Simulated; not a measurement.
# DyO6ReBa2, r2SCAN: a self-consistent calculation at fixed positions

Program: an electronic-structure code (development build), plane waves with its own PAW datasets. The cell is a slab in vacuum. It was generated, and needn't be a real material.

## Input

Lengths are in Å, energies in eV and positions fractional. Keys for the starting density, mixing and convergence are left out.

```yaml
crystal:
  lattice:
    - [5.74052, 0.0, 0.0]
    - [0.049332, 5.806869, 0.0]
    - [0.0, 0.0, 19.19647111]
  atoms:
    - { symbol: Dy, position: [0.368424, 0.628185, 0.44278972] }
    - { symbol: O, position: [0.868496, 0.135823, 0.55291852] }
    - { symbol: O, position: [0.11245, 0.384475, 0.4500455] }
    - { symbol: O, position: [0.361258, 0.63231, 0.55721028] }
    - { symbol: O, position: [0.614567, 0.868378, 0.445724] }
    - { symbol: O, position: [0.63034, 0.369914, 0.44915042] }
    - { symbol: O, position: [0.126774, 0.882521, 0.44732681] }
    - { symbol: Re, position: [0.875913, 0.12056, 0.44633435] }
    - { symbol: Ba, position: [0.858749, 0.617459, 0.55208589] }
    - { symbol: Ba, position: [0.363049, 0.114177, 0.55524171] }
kpoints:
  mp_grid: { grid: [3, 3, 1], shift: [0.5, 0.0, 0.0] }
magnetization:
  spin_polarized: false
scf:
  occupations: { method: fermi_dirac, width: 0.0136 }
hamiltonian:
  pseudopotentials: { kind: paw }
  xc: r2scan
efield:
  axis: 3
  dipole_correction: true
basis:
  ecutwfc: 500
```

## Result

- Free energy: -36840.6149 eV per cell, -3684.0615 eV per atom (its zero depends on the PAW datasets)
- Energy extrapolated to zero smearing: -36840.6080 eV per cell
- Valence electrons: 91
- k-points at the start of the run: 5
- Spin: not polarised

Electrons near each atom are the smooth valence density's integral over a sphere (radii in Å: Dy 1.40, O 0.95, Re 1.40, Ba 1.40). The spheres may overlap, only waves up to 11 Å⁻¹ are summed, and the values aren't ionic charges.

| Atom | Electrons |
|---|---|
| Dy 1 | 18.51 |
| O 2 | 5.61 |
| O 3 | 5.71 |
| O 4 | 5.61 |
| O 5 | 5.71 |
| O 6 | 5.70 |
| O 7 | 5.75 |
| Re 8 | 13.66 |
| Ba 9 | 7.36 |
| Ba 10 | 7.34 |

Long-wave Fourier components of the smooth valence density, as its integral over the cell times exp(-iG·r), in electrons:

| h k l | d, Å | Re | Im |
|---|---|---|---|
| 0 0 1 | 19.197 | -84.6 | -9.09 |
| 0 0 2 | 9.598 | 66.9 | 16.9 |
| 0 0 3 | 6.399 | -42.1 | -22.5 |
| 0 1 0 | 5.807 | -3.14 | 4.12 |
| 1 0 0 | 5.740 | -2.76 | -3.92 |
| 0 1 1 | 5.558 | 4.51 | -2.68 |
| 0 1 -1 | 5.558 | 1.32 | -4.73 |
| 1 0 1 | 5.500 | 1.27 | 4.54 |
| 1 0 -1 | 5.500 | 3.57 | 2.53 |
| 0 1 2 | 4.968 | -5.19 | 0.64 |
| 0 1 -2 | 4.968 | 0.65 | 4.50 |
| 1 0 2 | 4.926 | 0.69 | -4.36 |
| 1 0 -2 | 4.926 | -3.68 | -0.58 |
| 0 0 4 | 4.799 | 15.2 | 25.1 |

This state isn't known to be the ground state.
